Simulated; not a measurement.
# AuCl, PBE: a self-consistent calculation at fixed positions

Program: an electronic-structure code (development build), plane waves with its own PAW datasets. The cell is a known structure type with other elements put in, at an estimated volume. It was generated, and needn't be a real material.

## Input

Lengths are in Å, energies in eV and positions fractional. Keys for the starting density, mixing and convergence are left out.

```yaml
crystal:
  lattice:
    - [0.0, 2.785904, 2.785904]
    - [2.785904, 0.0, 2.785904]
    - [2.785904, 2.785904, 0.0]
  atoms:
    - { symbol: Au, position: [0.5, 0.5, 0.5] }
    - { symbol: Cl, position: [0.0, 0.0, 0.0] }
kpoints:
  mp_grid: { grid: [6, 6, 6], shift: [0.0, 0.0, 0.0] }
magnetization:
  spin_polarized: false
scf:
  occupations: { method: fermi_dirac, width: 0.1102 }
  lower_state_search: "off"
hamiltonian:
  pseudopotentials: { kind: paw }
  xc: pbe
basis:
  ecutwfc: 420
```

## Result

- Free energy: -14228.4016 eV per cell, -7114.2008 eV per atom (its zero depends on the PAW datasets)
- Energy extrapolated to zero smearing: -14228.3909 eV per cell
- Valence electrons: 26
- k-points at the start of the run: 16
- Spin: not polarised

Electrons near each atom are the smooth valence density's integral over a sphere (radii in Å: Au 1.40, Cl 1.28). The spheres may overlap, only waves up to 11 Å⁻¹ are summed, and the values aren't ionic charges.

| Atom | Electrons |
|---|---|
| Au 1 | 17.60 |
| Cl 2 | 6.14 |

Long-wave Fourier components of the smooth valence density, as the integral over the cell of the density times exp(-iG·r), in electrons:

| h k l | d, Å | Re | Im |
|---|---|---|---|
| 0 0 1 | 3.217 | -8.65 | 0.00 |
| 0 1 0 | 3.217 | -8.65 | 0.00 |
| 1 0 0 | 3.217 | -8.65 | 0.00 |
| 1 1 1 | 3.217 | -8.65 | 0.00 |
| 0 1 1 | 2.786 | 14.1 | 0.00 |
| 1 0 1 | 2.786 | 14.1 | 0.00 |
| 1 1 0 | 2.786 | 14.1 | 0.00 |
| 0 1 -1 | 1.970 | 8.28 | 0.00 |
| 1 0 -1 | 1.970 | 8.28 | 0.00 |
| 1 1 2 | 1.970 | 8.28 | 0.00 |
| 1 2 1 | 1.970 | 8.28 | 0.00 |
| 1 -1 0 | 1.970 | 8.28 | 0.00 |
| 2 1 1 | 1.970 | 8.28 | 0.00 |
| 0 1 2 | 1.680 | -4.48 | 0.00 |

This state isn't known to be the ground state.
